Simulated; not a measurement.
# Ni8P4Yb2, PBE: a self-consistent calculation at fixed positions

Program: an electronic-structure code (development build), plane waves with its own PAW datasets. The cell is strained, with displaced atoms. It was generated, and needn't be a real material.

## Input

Lengths are in Å, energies in eV and positions fractional. Keys for the starting density, mixing and convergence are left out.

```yaml
crystal:
  lattice:
    - [7.166645, -0.027679, -0.073033]
    - [-0.027679, 7.229841, 0.026342]
    - [-0.037156, 0.013402, 3.579951]
  atoms:
    - { symbol: Ni, position: [0.328069, 0.08859, 0.960494] }
    - { symbol: Ni, position: [0.423491, 0.842594, 0.524903] }
    - { symbol: Ni, position: [0.648879, 0.927142, 0.978313] }
    - { symbol: Ni, position: [0.602683, 0.187436, 0.527454] }
    - { symbol: Ni, position: [0.829388, 0.427034, 0.486862] }
    - { symbol: Ni, position: [0.924463, 0.677006, 0.96939] }
    - { symbol: Ni, position: [0.178644, 0.579428, 0.503044] }
    - { symbol: Ni, position: [0.092656, 0.358691, 0.036138] }
    - { symbol: P, position: [0.222997, 0.790834, 0.997096] }
    - { symbol: P, position: [0.701459, 0.717439, 0.502438] }
    - { symbol: P, position: [0.764421, 0.18759, 0.990794] }
    - { symbol: P, position: [0.29307, 0.289953, 0.508188] }
    - { symbol: Yb, position: [0.00618, 0.99758, 0.575894] }
    - { symbol: Yb, position: [0.498683, 0.506293, 0.990622] }
kpoints:
  mp_grid: { grid: [3, 3, 5], shift: [0.0, 0.5, 0.5] }
magnetization:
  spin_polarized: false
scf:
  occupations: { method: fermi_dirac }
  lower_state_search: "off"
hamiltonian:
  pseudopotentials: { kind: paw }
  xc: pbe
basis:
  ecutwfc: 420
```

## Result

- Free energy: -77339.5963 eV per cell, -5524.2569 eV per atom (its zero depends on the PAW datasets)
- Energy extrapolated to zero smearing: -77339.3531 eV per cell
- Valence electrons: 212
- k-points at the start of the run: 23
- Spin: not polarised

Electrons near each atom are the smooth valence density's integral over a sphere (radii in Å: Ni 1.38, P 1.39, Yb 1.40). The spheres may overlap, only waves up to 11 Å⁻¹ are summed, and the values aren't ionic charges.

| Atom | Electrons |
|---|---|
| Ni 1 | 18.02 |
| Ni 2 | 18.10 |
| Ni 3 | 18.20 |
| Ni 4 | 18.29 |
| Ni 5 | 17.79 |
| Ni 6 | 17.87 |
| Ni 7 | 18.01 |
| Ni 8 | 17.84 |
| P 9 | 5.09 |
| P 10 | 5.03 |
| P 11 | 5.43 |
| P 12 | 5.12 |
| Yb 13 | 22.23 |
| Yb 14 | 22.25 |

Long-wave Fourier components of the smooth valence density, as its integral over the cell times exp(-iG·r), in electrons:

| h k l | d, Å | Re | Im |
|---|---|---|---|
| 0 1 0 | 7.229 | -2.13 | 1.14 |
| 1 0 0 | 7.165 | -3.24 | -1.96 |
| 1 -1 0 | 5.109 | -15.8 | -0.18 |
| 1 1 0 | 5.070 | -12.4 | 3.33 |
| 0 2 0 | 3.615 | 32.2 | 2.39 |
| 2 0 0 | 3.583 | 24.5 | -6.23 |
| 0 0 1 | 3.579 | 1.21 | 18.8 |
| 1 -2 0 | 3.237 | 14.7 | -3.73 |
| 1 0 -1 | 3.229 | -10.5 | -2.60 |
| 2 -1 0 | 3.220 | 19.1 | -9.20 |
| 1 2 0 | 3.218 | -8.88 | -4.70 |
| 0 1 1 | 3.217 | -12.8 | 17.2 |
| 2 1 0 | 3.200 | -14.3 | 8.16 |
| 0 1 -1 | 3.199 | -4.48 | -13.4 |

This state isn't known to be the ground state.
